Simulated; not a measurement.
# CuMn3N, a composed functional: a self-consistent calculation at fixed positions

Program: an electronic-structure code (development build), plane waves with its own PAW datasets. The cell is a known structure type with other elements put in, at an estimated volume. It was generated, and needn't be a real material.

## Input

Lengths are in Å, energies in eV and positions fractional. Keys for the starting density, mixing and convergence are left out.

```yaml
crystal:
  lattice:
    - [3.959648, 0.0, 0.0]
    - [0.0, 3.959648, 0.0]
    - [0.0, 0.0, 3.959648]
  atoms:
    - { symbol: Cu, position: [0.0, 0.0, 0.0], spin: 1.0 }
    - { symbol: Mn, position: [0.0, 0.5, 0.5], spin: 4.5 }
    - { symbol: Mn, position: [0.5, 0.0, 0.5], spin: 4.5 }
    - { symbol: Mn, position: [0.5, 0.5, 0.0], spin: 4.5 }
    - { symbol: "N", position: [0.5, 0.5, 0.5] }
kpoints:
  mp_grid: { grid: [3, 3, 3], shift: [0, 0, 0] }
magnetization:
  spin_polarized: true
scf:
  occupations: { method: cold, width: 0.0592 }
hamiltonian:
  pseudopotentials: { kind: paw }
  xc: { exchange: pbe, correlation: pbe, exx: { coeff: 0.227 } }
basis:
  ecutwfc: 420
```

## Result

The hybrid ran on the mesh above. Its free energy and density were then corrected to a 5×5×5 mesh, by adding the change that a PBE run showed between the two meshes.

- Free energy: -18704.0699 eV per cell, -3740.8140 eV per atom (its zero depends on the PAW datasets)
- Valence electrons: 69
- k-points at the start of the run: 4
- Spin: collinear
- Total spin moment of the cell: about 10.7 μB

Electrons near each atom are the smooth valence density's integral over a sphere (radii in Å: Cu 1.40, Mn 1.40, N 1.02). The spheres may overlap, only waves up to 11 Å⁻¹ are summed, and the values aren't ionic charges. The spin moments are the program's own, from other spheres that don't overlap.

| Atom | Electrons | Spin moment, μB |
|---|---|---|
| Cu 1 | 18.53 | -0.08 |
| Mn 2 | 14.66 | 3.38 |
| Mn 3 | 14.66 | 3.38 |
| Mn 4 | 14.66 | 3.38 |
| N 5 | 5.17 | -0.12 |

Long-wave Fourier components of the smooth valence density, as its integral over the cell times exp(-iG·r), in electrons:

| h k l | d, Å | Re | Im |
|---|---|---|---|
| 0 0 1 | 3.960 | 0.37 | 0.00 |
| 0 1 0 | 3.960 | 0.37 | 0.00 |
| 1 0 0 | 3.960 | 0.37 | 0.00 |
| 0 1 1 | 2.800 | 7.39 | 0.00 |
| 0 1 -1 | 2.800 | 7.39 | 0.00 |
| 1 0 1 | 2.800 | 7.39 | 0.00 |
| 1 0 -1 | 2.800 | 7.39 | 0.00 |
| 1 1 0 | 2.800 | 7.39 | 0.00 |
| 1 -1 0 | 2.800 | 7.39 | 0.00 |
| 1 1 1 | 2.286 | 35.4 | 0.00 |
| 1 1 -1 | 2.286 | 35.4 | 0.00 |
| 1 -1 1 | 2.286 | 35.4 | 0.00 |
| 1 -1 -1 | 2.286 | 35.4 | 0.00 |
| 0 0 2 | 1.980 | 35.6 | 0.00 |

This state isn't known to be the ground state.
